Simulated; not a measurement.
# YIn3Ga2S8, PBE: a self-consistent calculation at fixed positions

Program: an electronic-structure code (development build), plane waves with its own PAW datasets. The cell is a known structure type with other elements put in, then strained and with its atoms displaced. It was generated, and needn't be a real material.

## Input

Lengths are in Å, energies in eV and positions fractional. Keys for the starting density, mixing and convergence are left out.

```yaml
crystal:
  lattice:
    - [3.774881, 6.567394, -0.032499]
    - [-3.747615, 6.551652, -0.023032]
    - [-0.007624, -0.025819, 6.027358]
  atoms:
    - { symbol: "Y", position: [0.007661, 0.99517, 0.502402] }
    - { symbol: In, position: [0.498785, 0.503556, 0.000885] }
    - { symbol: In, position: [0.997428, 0.500895, 0.986914] }
    - { symbol: In, position: [0.50104, 0.99118, 0.003314] }
    - { symbol: Ga, position: [0.667288, 0.671494, 0.594341] }
    - { symbol: Ga, position: [0.340883, 0.326142, 0.402543] }
    - { symbol: S, position: [0.664792, 0.669686, 0.224331] }
    - { symbol: S, position: [0.331748, 0.342062, 0.77129] }
    - { symbol: S, position: [0.808756, 0.364108, 0.755469] }
    - { symbol: S, position: [0.821557, 0.82774, 0.760686] }
    - { symbol: S, position: [0.359796, 0.817342, 0.768028] }
    - { symbol: S, position: [0.17214, 0.644871, 0.232882] }
    - { symbol: S, position: [0.643341, 0.175069, 0.23516] }
    - { symbol: S, position: [0.179584, 0.175005, 0.237859] }
kpoints:
  mp_grid: { grid: [3, 3, 3], shift: [0.5, 0.0, 0.5] }
magnetization:
  spin_polarized: false
scf:
  occupations: { method: fermi_dirac }
  lower_state_search: "off"
hamiltonian:
  pseudopotentials: { kind: paw }
  xc: pbe
basis:
  ecutwfc: 420
```

## Result

- Free energy: -35433.6719 eV per cell, -2530.9766 eV per atom (its zero depends on the PAW datasets)
- Energy extrapolated to zero smearing: -35433.5686 eV per cell
- Valence electrons: 124
- k-points at the start of the run: 14
- Spin: not polarised

Electrons near each atom are the smooth valence density's integral over a sphere (radii in Å: Y 1.40, In 1.40, Ga 1.40, S 1.32). The spheres may overlap, only waves up to 11 Å⁻¹ are summed, and the values aren't ionic charges.

| Atom | Electrons |
|---|---|
| Y 1 | 8.80 |
| In 2 | 11.63 |
| In 3 | 11.61 |
| In 4 | 11.63 |
| Ga 5 | 12.52 |
| Ga 6 | 12.48 |
| S 7 | 5.52 |
| S 8 | 5.48 |
| S 9 | 5.50 |
| S 10 | 5.48 |
| S 11 | 5.51 |
| S 12 | 5.45 |
| S 13 | 5.48 |
| S 14 | 5.46 |

Long-wave Fourier components of the smooth valence density, as its integral over the cell times exp(-iG·r), in electrons:

| h k l | d, Å | Re | Im |
|---|---|---|---|
| 1 1 0 | 6.559 | -16.5 | -0.35 |
| 1 0 0 | 6.537 | -17.3 | 0.27 |
| 0 1 0 | 6.514 | -15.8 | 1.56 |
| 0 0 1 | 6.027 | 9.09 | 0.58 |
| 1 1 -1 | 4.457 | -19.9 | -0.52 |
| 1 0 -1 | 4.446 | 3.13 | -1.20 |
| 0 1 -1 | 4.428 | 2.80 | 2.38 |
| 0 1 1 | 4.419 | -21.3 | -0.47 |
| 1 1 1 | 4.419 | 3.05 | -0.60 |
| 1 0 1 | 4.417 | -20.4 | 1.00 |
| 2 1 0 | 3.787 | 17.9 | -0.48 |
| 1 2 0 | 3.774 | 17.9 | -0.74 |
| 1 -1 0 | 3.761 | 18.0 | -0.56 |
| 2 2 0 | 3.280 | 8.45 | 0.70 |

This state isn't known to be the ground state.
